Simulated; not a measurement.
# Tl4S4, BLYP: a self-consistent calculation at fixed positions

Program: an electronic-structure code (development build), plane waves with its own PAW datasets. The cell is a known structure type with other elements put in, at an estimated volume, with no exact symmetry. It was generated, and needn't be a real material.

## Input

Lengths are in Å, energies in eV and positions fractional. Keys for the starting density, mixing and convergence are left out.

```yaml
crystal:
  lattice:
    - [-4.19102799, 4.16052332, 3.36054164]
    - [4.12848989, -4.12127465, 3.24399665]
    - [3.94055995, 3.87080661, -3.31560246]
  atoms:
    - { symbol: Tl, position: [0.761723, 0.257491, 0.496744] }
    - { symbol: Tl, position: [0.249008, 0.752782, 0.501047] }
    - { symbol: Tl, position: [0.259358, 0.242769, 0.031106] }
    - { symbol: Tl, position: [0.7648, 0.768148, 0.012525] }
    - { symbol: S, position: [0.671612, 0.167933, 0.872459] }
    - { symbol: S, position: [0.162309, 0.287805, 0.500802] }
    - { symbol: S, position: [0.30738, 0.791448, 0.137342] }
    - { symbol: S, position: [0.811814, 0.662635, 0.506947] }
kpoints:
  mp_grid: { grid: [4, 4, 3], shift: [0.5, 0.0, 0.0] }
magnetization:
  spin_polarized: false
scf:
  occupations: { method: gaussian, width: 0.0683 }
  lower_state_search: "off"
hamiltonian:
  pseudopotentials: { kind: paw }
  xc: blyp
basis:
  ecutwfc: 420
```

## Result

- Free energy: -49515.7521 eV per cell, -6189.4690 eV per atom (its zero depends on the PAW datasets)
- Energy extrapolated to zero smearing: -49515.7521 eV per cell
- Valence electrons: 76
- k-points at the start of the run: 24
- Spin: not polarised

Electrons near each atom are the smooth valence density's integral over a sphere (radii in Å: Tl 1.40, S 1.32). The spheres may overlap, only waves up to 11 Å⁻¹ are summed, and the values aren't ionic charges.

| Atom | Electrons |
|---|---|
| Tl 1 | 11.28 |
| Tl 2 | 11.28 |
| Tl 3 | 11.17 |
| Tl 4 | 11.17 |
| S 5 | 5.17 |
| S 6 | 5.16 |
| S 7 | 5.20 |
| S 8 | 5.20 |

Long-wave Fourier components of the smooth valence density, as its integral over the cell times exp(-iG·r), in electrons:

| h k l | d, Å | Re | Im |
|---|---|---|---|
| 1 -1 0 | 5.868 | -3.39 | -0.71 |
| 0 0 1 | 5.515 | -3.24 | -2.93 |
| 1 0 -1 | 5.152 | 0.08 | 0.09 |
| 1 0 0 | 5.125 | 1.50 | 0.04 |
| 0 1 -1 | 5.071 | 3.04 | 0.31 |
| 0 1 0 | 5.063 | 1.28 | -0.17 |
| 1 -1 -1 | 4.028 | 24.8 | 1.93 |
| 1 -1 1 | 4.010 | 25.2 | -2.11 |
| 1 1 -1 | 3.302 | -18.0 | 3.66 |
| 2 -1 -1 | 3.252 | -6.68 | -0.28 |
| 2 -1 0 | 3.241 | 6.94 | 0.16 |
| 1 -2 0 | 3.194 | -5.54 | 1.66 |
| 1 -2 1 | 3.192 | 11.0 | -2.43 |
| 1 0 -2 | 3.116 | 10.5 | 1.31 |

This state isn't known to be the ground state.
